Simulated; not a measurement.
# Zr4N4Pr2, r2SCAN: a self-consistent calculation at fixed positions

Program: an electronic-structure code (development build), plane waves with its own PAW datasets. The cell is a known structure type with other elements put in, at an estimated volume. It was generated, and needn't be a real material.

## Input

Lengths are in Å, energies in eV and positions fractional. Keys for the starting density, mixing and convergence are left out.

```yaml
crystal:
  lattice:
    - [3.744157, 0.0, 0.0]
    - [-1.872078, 3.242537, 0.0]
    - [0.0, 0.0, 13.290667]
  atoms:
    - { symbol: Zr, position: [0.3333, 0.6667, 0.8975] }
    - { symbol: Zr, position: [0.6666, 0.3333, 0.3975] }
    - { symbol: Zr, position: [0.3333, 0.6667, 0.6025] }
    - { symbol: Zr, position: [0.6667, 0.3334, 0.1025] }
    - { symbol: "N", position: [0.3333, 0.6667, 0.0809] }
    - { symbol: "N", position: [0.6666, 0.3333, 0.5809] }
    - { symbol: "N", position: [0.3333, 0.6667, 0.4191] }
    - { symbol: "N", position: [0.6667, 0.3334, 0.9191] }
    - { symbol: Pr, position: [0.0, 0.0, 0.25] }
    - { symbol: Pr, position: [0.0, 0.0, 0.75] }
kpoints:
  mp_grid: { grid: [6, 6, 2], shift: [0.0, 0.0, 0.0] }
magnetization:
  spin_polarized: false
scf:
  occupations: { method: fermi_dirac }
  lower_state_search: standard
hamiltonian:
  pseudopotentials: { kind: paw }
  xc: r2scan
basis:
  ecutwfc: 500
```

## Result

- Free energy: -32219.6457 eV per cell, -3221.9646 eV per atom (its zero depends on the PAW datasets)
- Energy extrapolated to zero smearing: -32219.2157 eV per cell
- Valence electrons: 94
- k-points at the start of the run: 26
- Spin: not polarised

Electrons near each atom are the smooth valence density's integral over a sphere (radii in Å: Zr 1.40, N 1.02, Pr 1.40). The spheres may overlap, only waves up to 11 Å⁻¹ are summed, and the values aren't ionic charges.

| Atom | Electrons |
|---|---|
| Zr 1 | 10.37 |
| Zr 2 | 10.37 |
| Zr 3 | 10.37 |
| Zr 4 | 10.37 |
| N 5 | 4.91 |
| N 6 | 4.91 |
| N 7 | 4.91 |
| N 8 | 4.91 |
| Pr 9 | 10.86 |
| Pr 10 | 10.86 |

Long-wave Fourier components of the smooth valence density, as its integral over the cell times exp(-iG·r), in electrons:

| h k l | d, Å | Re | Im |
|---|---|---|---|
| 0 0 2 | 6.645 | -0.47 | 0.00 |
| 0 0 4 | 3.323 | -15.9 | 0.00 |
| 0 1 0 | 3.243 | -8.06 | 0.00 |
| 1 0 0 | 3.243 | -8.06 | 0.00 |
| 1 -1 0 | 3.243 | -8.07 | -0.01 |
| 0 1 1 | 3.150 | -7.22 | 0.00 |
| 0 1 -1 | 3.150 | 7.22 | 0.00 |
| 1 0 1 | 3.150 | 7.22 | 0.00 |
| 1 0 -1 | 3.150 | -7.22 | 0.00 |
| 1 -1 1 | 3.150 | -7.22 | 0.00 |
| 1 -1 -1 | 3.150 | 7.22 | 0.00 |
| 0 1 2 | 2.914 | -17.5 | 0.00 |
| 0 1 -2 | 2.914 | -17.5 | 0.00 |
| 1 0 2 | 2.914 | -17.5 | 0.00 |

This state isn't known to be the ground state.
